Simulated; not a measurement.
# Fe3ZnNNi3Se2, r2SCAN: a self-consistent calculation at fixed positions

Program: an electronic-structure code (development build), plane waves with its own PAW datasets. The cell is a stack of two films. It was generated, and needn't be a real material.

## Input

Lengths are in Å, energies in eV and positions fractional. Keys for the starting density, mixing and convergence are left out.

```yaml
crystal:
  lattice:
    - [4.125877, -0.00512, 0.005212]
    - [-0.010849, -4.013035, 0.005684]
    - [0.011671, -0.012772, 9.069217]
  atoms:
    - { symbol: Fe, position: [0.153307, 0.119614, 0.095049], spin: 4.0 }
    - { symbol: Fe, position: [0.148907, 0.623775, 0.280896], spin: 4.0 }
    - { symbol: Fe, position: [0.650395, 0.119179, 0.283763], spin: 4.0 }
    - { symbol: Zn, position: [0.657253, 0.632678, 0.097176], spin: 0.0 }
    - { symbol: "N", position: [0.150843, 0.132338, 0.280371], spin: 0.0 }
    - { symbol: Ni, position: [0.1849, 0.822737, 0.81151], spin: 2.0 }
    - { symbol: Ni, position: [0.930398, 0.335048, 0.680084], spin: 2.0 }
    - { symbol: Ni, position: [0.429428, 0.077275, 0.550787], spin: 2.0 }
    - { symbol: Se, position: [0.444177, 0.326836, 0.81393], spin: 0.0 }
    - { symbol: Se, position: [0.929334, 0.817323, 0.546238], spin: 0.0 }
kpoints:
  mp_grid: { grid: [4, 5, 2], shift: [0.5, 0.0, 0.0] }
magnetization:
  spin_polarized: true
scf:
  occupations: { method: methfessel_paxton, width: 0.1707 }
hamiltonian:
  pseudopotentials: { kind: paw }
  xc: r2scan
basis:
  ecutwfc: 500
```

## Result

- Free energy: -45658.4333 eV per cell, -4565.8433 eV per atom (its zero depends on the PAW datasets)
- Energy extrapolated to zero smearing: -45658.4344 eV per cell
- Valence electrons: 151
- k-points at the start of the run: 20
- Spin: collinear
- Total spin moment of the cell: about 8.3 μB

Electrons near each atom are the smooth valence density's integral over a sphere (radii in Å: Fe 1.40, Zn 1.40, N 1.02, Ni 1.38, Se 1.40). The spheres may overlap, only waves up to 11 Å⁻¹ are summed, and the values aren't ionic charges. The spin moments are the program's own, from other spheres that don't overlap.

| Atom | Electrons | Spin moment, μB |
|---|---|---|
| Fe 1 | 16.04 | 2.26 |
| Fe 2 | 15.71 | 2.58 |
| Fe 3 | 15.59 | 2.73 |
| Zn 4 | 11.17 | -0.09 |
| N 5 | 5.15 | -0.01 |
| Ni 6 | 17.74 | 0.06 |
| Ni 7 | 17.97 | 0.03 |
| Ni 8 | 17.70 | 0.20 |
| Se 9 | 15.29 | -0.01 |
| Se 10 | 15.33 | 0.01 |

Long-wave Fourier components of the smooth valence density, as its integral over the cell times exp(-iG·r), in electrons:

| h k l | d, Å | Re | Im |
|---|---|---|---|
| 0 0 1 | 9.069 | -11.0 | 5.79 |
| 0 0 2 | 4.535 | -27.3 | -18.1 |
| 1 0 0 | 4.126 | 10.3 | -19.0 |
| 0 1 0 | 4.013 | 17.7 | -10.6 |
| 1 0 1 | 3.759 | 2.50 | -7.69 |
| 1 0 -1 | 3.752 | -11.3 | -12.9 |
| 0 1 1 | 3.674 | -7.23 | -3.37 |
| 0 1 -1 | 3.666 | -16.7 | 6.13 |
| 1 0 2 | 3.056 | 6.08 | -3.63 |
| 1 0 -2 | 3.048 | -21.3 | 21.1 |
| 0 0 3 | 3.023 | -14.5 | 9.01 |
| 0 1 2 | 3.009 | 6.73 | 4.96 |
| 0 1 -2 | 3.001 | 25.2 | 14.7 |
| 1 -1 0 | 2.879 | -11.6 | -27.3 |

This state isn't known to be the ground state.
